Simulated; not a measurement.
# Si2Sb4S8Br2, LDA: a self-consistent calculation at fixed positions

Program: an electronic-structure code (development build), plane waves with its own PAW datasets. The cell is a known structure type with other elements put in, at an estimated volume. It was generated, and needn't be a real material.

## Input

Lengths are in Å, energies in eV and positions fractional. Keys for the starting density, mixing and convergence are left out.

```yaml
crystal:
  lattice:
    - [0.0, 3.761254, 0.0]
    - [9.812622, -1.880627, 0.0]
    - [-4.291837, 1.880627, -9.906687]
  atoms:
    - { symbol: Si, position: [0.33668, 0.10714, 0.43378] }
    - { symbol: Si, position: [0.66332, 0.89286, 0.56622] }
    - { symbol: Sb, position: [0.04659, 0.31008, 0.2169] }
    - { symbol: Sb, position: [0.95341, 0.68992, 0.7831] }
    - { symbol: Sb, position: [0.70494, 0.31292, 0.90304] }
    - { symbol: Sb, position: [0.29506, 0.68708, 0.09696] }
    - { symbol: S, position: [0.2123, 0.0764, 0.6518] }
    - { symbol: S, position: [0.7877, 0.9236, 0.3482] }
    - { symbol: S, position: [0.3195, 0.5075, 0.8685] }
    - { symbol: S, position: [0.6805, 0.4925, 0.1315] }
    - { symbol: S, position: [0.1013, 0.1779, 0.9753] }
    - { symbol: S, position: [0.8987, 0.8221, 0.0247] }
    - { symbol: S, position: [0.4634, 0.139, 0.2122] }
    - { symbol: S, position: [0.5366, 0.861, 0.7878] }
    - { symbol: Br, position: [0.89602, 0.32676, 0.53472] }
    - { symbol: Br, position: [0.10398, 0.67324, 0.46528] }
kpoints:
  mp_grid: { grid: [5, 2, 2], shift: [0.0, 0.5, 0.5] }
magnetization:
  spin_polarized: false
scf:
  occupations: { method: fermi_dirac, width: 0.0681 }
  lower_state_search: "off"
hamiltonian:
  pseudopotentials: { kind: paw }
  xc: lda
basis:
  ecutwfc: 420
```

## Result

- Free energy: -38908.9015 eV per cell, -2431.8063 eV per atom (its zero depends on the PAW datasets)
- Energy extrapolated to zero smearing: -38908.8502 eV per cell
- Valence electrons: 130
- k-points at the start of the run: 10
- Spin: not polarised

Electrons near each atom are the smooth valence density's integral over a sphere (radii in Å: Si 1.40, Sb 1.40, S 1.32, Br 1.40). The spheres may overlap, only waves up to 11 Å⁻¹ are summed, and the values aren't ionic charges.

| Atom | Electrons |
|---|---|
| Si 1 | 3.00 |
| Si 2 | 3.00 |
| Sb 3 | 13.10 |
| Sb 4 | 13.10 |
| Sb 5 | 13.08 |
| Sb 6 | 13.08 |
| S 7 | 5.22 |
| S 8 | 5.22 |
| S 9 | 5.35 |
| S 10 | 5.35 |
| S 11 | 5.36 |
| S 12 | 5.36 |
| S 13 | 5.30 |
| S 14 | 5.30 |
| Br 15 | 6.00 |
| Br 16 | 6.00 |

Long-wave Fourier components of the smooth valence density, as its integral over the cell times exp(-iG·r), in electrons:

| h k l | d, Å | Re | Im |
|---|---|---|---|
| 0 0 1 | 9.907 | 24.5 | 0.00 |
| 0 1 0 | 9.004 | -10.9 | 0.00 |
| 0 1 -1 | 8.572 | -3.83 | 0.00 |
| 0 1 1 | 5.640 | -25.5 | 0.00 |
| 0 1 -2 | 5.325 | -5.29 | 0.00 |
| 0 0 2 | 4.953 | -4.19 | 0.00 |
| 0 2 -1 | 4.897 | -16.9 | 0.00 |
| 0 2 0 | 4.502 | -30.4 | 0.00 |
| 0 2 -2 | 4.286 | 9.52 | 0.00 |
| 0 1 2 | 3.755 | 4.82 | 0.00 |
| 1 0 0 | 3.674 | 15.9 | 0.00 |
| 1 -1 1 | 3.674 | 15.9 | 0.00 |
| 0 1 -3 | 3.597 | -23.3 | 0.00 |
| 0 2 1 | 3.595 | -10.8 | 0.00 |

This state isn't known to be the ground state.
